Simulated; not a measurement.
# SrNbO3, PBEsol with spin-orbit coupling: a self-consistent calculation at fixed positions

Program: an electronic-structure code (development build), plane waves with its own PAW datasets. The cell is a known structure type with other elements put in, at an estimated volume. It was generated, and needn't be a real material.

## Input

Lengths are in Å, energies in eV and positions fractional. Keys for the starting density, mixing and convergence are left out.

```yaml
crystal:
  lattice:
    - [3.845802, 0.0, 0.0]
    - [0.0, 3.845802, 0.0]
    - [0.0, 0.0, 3.845802]
  atoms:
    - { symbol: Sr, position: [0.0, 0.0, 0.0] }
    - { symbol: Nb, position: [0.5, 0.5, 0.5], spin: 1, spin_axis: [0.1756, -0.91841, 0.35451] }
    - { symbol: O, position: [0.5, 0.0, 0.5] }
    - { symbol: O, position: [0.0, 0.5, 0.5] }
    - { symbol: O, position: [0.5, 0.5, 0.0] }
kpoints:
  mp_grid: { grid: [5, 5, 5], shift: [0.0, 0.0, 0.0] }
magnetization:
  noncollinear: true
  spin_orbit: true
scf:
  occupations: { method: cold, width: 0.011 }
hamiltonian:
  pseudopotentials: { kind: paw_fr }
  xc: pbesol
basis:
  ecutwfc: 420
```

## Result

- Free energy: -9677.9044 eV per cell, -1935.5809 eV per atom (its zero depends on the PAW datasets)
- Energy extrapolated to zero smearing: -9677.9044 eV per cell
- Valence electrons: 41
- k-points at the start of the run: 63
- Spin: spinor wavefunctions
- Total spin moment of the cell: about (0.0, -0.2, 0.1) μB

Electrons near each atom are the smooth valence density's integral over a sphere (radii in Å: Sr 1.40, Nb 1.40, O 0.95). The spheres may overlap, only waves up to 11 Å⁻¹ are summed, and the values aren't ionic charges. The spin moments are the program's own, under a smooth weight round each atom that overlaps its neighbours', so an atom can show some of a neighbour's spin and they needn't add up to the total.

| Atom | Electrons | Spin moment (x, y, z), μB |
|---|---|---|
| Sr 1 | 8.13 | 0.00, 0.00, 0.00 |
| Nb 2 | 12.93 | 0.02, -0.12, 0.04 |
| O 3 | 5.86 | 0.01, -0.03, 0.01 |
| O 4 | 5.86 | 0.01, -0.03, 0.01 |
| O 5 | 5.86 | 0.01, -0.03, 0.01 |

Long-wave Fourier components of the smooth valence density, as its integral over the cell times exp(-iG·r), in electrons:

| h k l | d, Å | Re | Im |
|---|---|---|---|
| 0 0 1 | 3.846 | -7.58 | 0.00 |
| 0 1 0 | 3.846 | -7.58 | 0.00 |
| 1 0 0 | 3.846 | -7.58 | 0.00 |
| 0 1 1 | 2.719 | 5.92 | 0.00 |
| 0 1 -1 | 2.719 | 5.92 | 0.00 |
| 1 0 1 | 2.719 | 5.92 | 0.00 |
| 1 0 -1 | 2.719 | 5.92 | 0.00 |
| 1 1 0 | 2.719 | 5.92 | 0.00 |
| 1 -1 0 | 2.719 | 5.92 | 0.00 |
| 1 1 1 | 2.220 | 8.83 | 0.00 |
| 1 1 -1 | 2.220 | 8.83 | 0.00 |
| 1 -1 1 | 2.220 | 8.83 | 0.00 |
| 1 -1 -1 | 2.220 | 8.83 | 0.00 |
| 0 0 2 | 1.923 | 14.1 | 0.00 |

This state isn't known to be the ground state.
